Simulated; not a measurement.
# Na3Ag2Sb2, r2SCAN: a self-consistent calculation at fixed positions

Program: an electronic-structure code (development build), plane waves with its own PAW datasets. The cell is a crystal's, with a point defect. It was generated, and needn't be a real material.

## Input

Lengths are in Å, energies in eV and positions fractional. Keys for the starting density, mixing and convergence are left out.

```yaml
crystal:
  lattice:
    - [4.484229, 3.857813, -0.023196]
    - [4.461633, -3.831246, -0.007723]
    - [0.019209, 0.011303, -5.586591]
  atoms:
    - { symbol: Na, position: [0.661314, 0.962153, 0.745819] }
    - { symbol: Na, position: [0.331735, 0.023781, 0.250789] }
    - { symbol: Na, position: [0.973189, 0.690363, 0.229916] }
    - { symbol: Ag, position: [0.504885, 0.469761, 0.01124] }
    - { symbol: Ag, position: [0.499609, 0.514076, 0.495577] }
    - { symbol: Sb, position: [0.218535, 0.790374, 0.753711] }
    - { symbol: Sb, position: [0.762297, 0.214726, 0.232597] }
kpoints:
  mp_grid: { grid: [3, 3, 3], shift: [0.0, 0.0, 0.0] }
magnetization:
  spin_polarized: false
scf:
  occupations: { method: fermi_dirac }
  lower_state_search: "off"
hamiltonian:
  pseudopotentials: { kind: paw }
  xc: r2scan
basis:
  ecutwfc: 500
```

## Result

- Free energy: -32672.8009 eV per cell, -4667.5430 eV per atom (its zero depends on the PAW datasets)
- Energy extrapolated to zero smearing: -32672.7288 eV per cell
- Valence electrons: 95
- k-points at the start of the run: 14
- Spin: not polarised

Electrons near each atom are the smooth valence density's integral over a sphere (radii in Å: Na 1.40, Ag 1.40, Sb 1.40). The spheres may overlap, only waves up to 11 Å⁻¹ are summed, and the values aren't ionic charges.

| Atom | Electrons |
|---|---|
| Na 1 | 8.28 |
| Na 2 | 8.28 |
| Na 3 | 8.25 |
| Ag 4 | 18.30 |
| Ag 5 | 18.19 |
| Sb 6 | 13.21 |
| Sb 7 | 13.37 |

Long-wave Fourier components of the smooth valence density, as its integral over the cell times exp(-iG·r), in electrons:

| h k l | d, Å | Re | Im |
|---|---|---|---|
| 1 0 0 | 5.848 | -30.5 | 1.83 |
| 0 1 0 | 5.814 | -14.5 | 6.33 |
| 0 0 1 | 5.587 | 2.40 | -9.40 |
| 1 1 0 | 4.473 | 40.0 | 7.92 |
| 1 0 1 | 4.055 | 11.6 | -3.15 |
| 0 1 1 | 4.031 | -17.4 | 0.08 |
| 0 1 -1 | 4.025 | 17.4 | -8.58 |
| 1 0 -1 | 4.024 | -9.08 | 6.07 |
| 1 -1 0 | 3.845 | 2.61 | -10.3 |
| 1 1 1 | 3.503 | -1.46 | 5.86 |
| 1 1 -1 | 3.480 | 3.15 | 2.57 |
| 1 -1 1 | 3.173 | -14.4 | -4.03 |
| 1 -1 -1 | 3.161 | 11.2 | -5.71 |
| 2 0 0 | 2.924 | 8.23 | -0.80 |

This state isn't known to be the ground state.
